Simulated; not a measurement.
# Al2F6SrBeH3, PBE: a self-consistent calculation at fixed positions

Program: an electronic-structure code (development build), plane waves with its own PAW datasets. The cell is a stack of two films. It was generated, and needn't be a real material.

## Input

Lengths are in Å, energies in eV and positions fractional. Keys for the starting density, mixing and convergence are left out.

```yaml
crystal:
  lattice:
    - [5.034315, -0.086904, -0.026767]
    - [-2.440832, -4.395116, -0.082982]
    - [-0.036594, 0.150004, 6.825572]
  atoms:
    - { symbol: Al, position: [0.171299, 0.178788, 0.524495] }
    - { symbol: F, position: [0.150241, 0.664669, 0.133961] }
    - { symbol: F, position: [0.687285, 0.730821, 0.065562] }
    - { symbol: F, position: [0.45483, 0.531738, 0.382468] }
    - { symbol: F, position: [0.934001, 0.060711, 0.345249] }
    - { symbol: F, position: [0.433927, 0.020144, 0.472352] }
    - { symbol: F, position: [0.617747, 0.235481, 0.092486] }
    - { symbol: Al, position: [0.523582, 0.872947, 0.223785] }
    - { symbol: Sr, position: [0.689756, 0.496163, 0.839699] }
    - { symbol: Be, position: [0.367306, 0.829568, 0.743842] }
    - { symbol: H, position: [0.185148, 0.481365, 0.864394] }
    - { symbol: H, position: [0.663173, 0.9496, 0.837866] }
    - { symbol: H, position: [0.157895, 0.993853, 0.865373] }
kpoints:
  mp_grid: { grid: [4, 4, 3], shift: [0.0, 0.0, 0.0] }
magnetization:
  spin_polarized: true
scf:
  occupations: { method: fermi_dirac }
hamiltonian:
  pseudopotentials: { kind: paw }
  xc: pbe
basis:
  ecutwfc: 420
```

## Result

- Free energy: -9615.1944 eV per cell, -739.6303 eV per atom (its zero depends on the PAW datasets)
- Energy extrapolated to zero smearing: -9615.1652 eV per cell
- Valence electrons: 63
- k-points at the start of the run: 26
- Spin: collinear, with every site's spin moment under 0.01 μB

Electrons near each atom are the smooth valence density's integral over a sphere (radii in Å: Al 1.40, F 0.96, Sr 1.40, Be 1.31, H 0.66). The spheres may overlap, only waves up to 11 Å⁻¹ are summed, and the values aren't ionic charges.

| Atom | Electrons |
|---|---|
| Al 1 | 3.60 |
| F 2 | 6.75 |
| F 3 | 6.91 |
| F 4 | 6.74 |
| F 5 | 6.84 |
| F 6 | 6.76 |
| F 7 | 6.77 |
| Al 8 | 4.02 |
| Sr 9 | 8.54 |
| Be 10 | 1.86 |
| H 11 | 0.58 |
| H 12 | 0.69 |
| H 13 | 0.57 |

Long-wave Fourier components of the smooth valence density, as its integral over the cell times exp(-iG·r), in electrons:

| h k l | d, Å | Re | Im |
|---|---|---|---|
| 0 0 1 | 6.821 | 5.58 | -13.5 |
| 1 0 0 | 4.442 | -12.8 | 6.89 |
| 0 1 0 | 4.433 | -1.61 | 4.24 |
| 1 -1 0 | 4.314 | 1.50 | -2.88 |
| 0 1 -1 | 3.793 | -11.6 | 9.66 |
| 1 0 -1 | 3.775 | 3.62 | 11.0 |
| 1 0 1 | 3.672 | -0.36 | 10.1 |
| 1 -1 1 | 3.667 | 3.43 | -6.13 |
| 0 1 1 | 3.646 | -7.92 | 2.38 |
| 1 -1 -1 | 3.625 | -10.4 | -6.02 |
| 0 0 2 | 3.410 | 5.55 | 4.28 |
| 0 1 -2 | 2.762 | -0.32 | -0.16 |
| 1 0 -2 | 2.745 | -8.41 | 1.92 |
| 1 -1 2 | 2.692 | -7.04 | 9.62 |

This state isn't known to be the ground state.
